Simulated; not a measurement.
# PPb, r2SCAN: a self-consistent calculation at fixed positions

Program: an electronic-structure code (development build), plane waves with its own PAW datasets. The system is an isolated atom, molecule or cluster in a periodic box.

## Input

Lengths are in Å, energies in eV and positions fractional. Keys for the starting density, mixing and convergence are left out.

```yaml
crystal:
  lattice:
    - [11.68443, 0.0, 0.0]
    - [0.0, 11.68443, 0.0]
    - [0.0, 0.0, 11.68443]
  atoms:
    - { symbol: P, position: [0.5, 0.5, 0.411714142], spin: 1.0 }
    - { symbol: Pb, position: [0.5, 0.5, 0.588285858] }
kpoints:
  mp_grid: { grid: [1, 1, 1], shift: [0.0, 0.0, 0.0] }
magnetization:
  spin_polarized: true
scf:
  occupations: { method: fermi_dirac }
hamiltonian:
  pseudopotentials: { kind: paw }
  xc: r2scan
basis:
  ecutwfc: 500
```

## Result

- Free energy: -12675.5062 eV per cell, -6337.7531 eV per atom (its zero depends on the PAW datasets)
- Energy extrapolated to zero smearing: -12675.5019 eV per cell
- Valence electrons: 19
- k-points at the start of the run: 1
- Spin: collinear
- Total spin moment of the cell: about 1.0 μB

Electrons near each atom are the smooth valence density's integral over a sphere (radii in Å: P 1.39, Pb 1.40). The spheres may overlap, only waves up to 11 Å⁻¹ are summed, and the values aren't ionic charges. The spin moments are the program's own, from other spheres that don't overlap.

| Atom | Electrons | Spin moment, μB |
|---|---|---|
| P 1 | 4.61 | 0.23 |
| Pb 2 | 12.27 | 0.05 |

Long-wave Fourier components of the smooth valence density, as its integral over the cell times exp(-iG·r), in electrons:

| h k l | d, Å | Re | Im |
|---|---|---|---|
| 0 0 1 | 11.684 | -15.4 | 4.33 |
| 0 1 0 | 11.684 | -18.0 | 0.00 |
| 1 0 0 | 11.684 | -18.0 | 0.00 |
| 0 1 1 | 8.262 | 14.5 | -4.22 |
| 0 1 -1 | 8.262 | 14.5 | 4.22 |
| 1 0 1 | 8.262 | 14.5 | -4.22 |
| 1 0 -1 | 8.262 | 14.5 | 4.22 |
| 1 1 0 | 8.262 | 17.0 | 0.00 |
| 1 -1 0 | 8.262 | 17.0 | 0.00 |
| 1 1 1 | 6.746 | -13.8 | 4.12 |
| 1 1 -1 | 6.746 | -13.8 | -4.12 |
| 1 -1 1 | 6.746 | -13.8 | 4.12 |
| 1 -1 -1 | 6.746 | -13.8 | -4.12 |
| 0 0 2 | 5.842 | 7.06 | -6.64 |

This state isn't known to be the ground state.
